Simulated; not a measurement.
# O3Sn2Pb2, revPBE: a self-consistent calculation at fixed positions

Program: an electronic-structure code (development build), plane waves with its own PAW datasets. The cell is a known structure type with other elements put in, at an estimated volume. It was generated, and needn't be a real material.

## Input

Lengths are in Å, energies in eV and positions fractional. Keys for the starting density, mixing and convergence are left out.

```yaml
crystal:
  lattice:
    - [2.871525, 4.973627, 0.0]
    - [-2.871525, 4.973627, 0.0]
    - [0.0, -3.315748, 4.75002]
  atoms:
    - { symbol: O, position: [0.0, 0.0, 0.5] }
    - { symbol: O, position: [0.5, 0.0, 0.5] }
    - { symbol: O, position: [0.0, 0.5, 0.5] }
    - { symbol: Sn, position: [0.2351, 0.2351, 0.7053] }
    - { symbol: Sn, position: [0.7649, 0.7649, 0.2947] }
    - { symbol: Pb, position: [0.0, 0.0, 0.0] }
    - { symbol: Pb, position: [0.5, 0.5, 0.5] }
kpoints:
  mp_grid: { grid: [4, 4, 4], shift: [0.0, 0.0, 0.0] }
magnetization:
  spin_polarized: false
scf:
  occupations: { method: fermi_dirac }
  lower_state_search: "off"
hamiltonian:
  pseudopotentials: { kind: paw }
  xc: revpbe
basis:
  ecutwfc: 420
```

## Result

- Free energy: -37596.9717 eV per cell, -5370.9960 eV per atom (its zero depends on the PAW datasets)
- Energy extrapolated to zero smearing: -37596.9105 eV per cell
- Valence electrons: 74
- k-points at the start of the run: 13
- Spin: not polarised

Electrons near each atom are the smooth valence density's integral over a sphere (radii in Å: O 0.95, Sn 1.40, Pb 1.40). The spheres may overlap, only waves up to 11 Å⁻¹ are summed, and the values aren't ionic charges.

| Atom | Electrons |
|---|---|
| O 1 | 5.81 |
| O 2 | 5.81 |
| O 3 | 5.81 |
| Sn 4 | 12.91 |
| Sn 5 | 12.91 |
| Pb 6 | 11.86 |
| Pb 7 | 11.84 |

Long-wave Fourier components of the smooth valence density, as its integral over the cell times exp(-iG·r), in electrons:

| h k l | d, Å | Re | Im |
|---|---|---|---|
| 0 0 1 | 4.750 | -21.8 | 0.00 |
| 0 1 0 | 4.696 | 7.29 | 0.00 |
| 1 0 0 | 4.696 | 7.29 | 0.00 |
| 1 1 -1 | 4.696 | 7.29 | 0.00 |
| 1 1 0 | 4.078 | -5.76 | 0.00 |
| 0 1 -1 | 4.078 | -5.76 | 0.00 |
| 1 0 -1 | 4.078 | -5.76 | 0.00 |
| 0 1 1 | 2.896 | 24.6 | 0.00 |
| 1 0 1 | 2.896 | 24.6 | 0.00 |
| 1 1 -2 | 2.896 | 24.6 | 0.00 |
| 1 2 -1 | 2.872 | 25.5 | 0.00 |
| 1 -1 0 | 2.872 | 25.5 | 0.00 |
| 2 1 -1 | 2.872 | 25.5 | 0.00 |
| 1 1 1 | 2.473 | 9.86 | 0.00 |

This state isn't known to be the ground state.
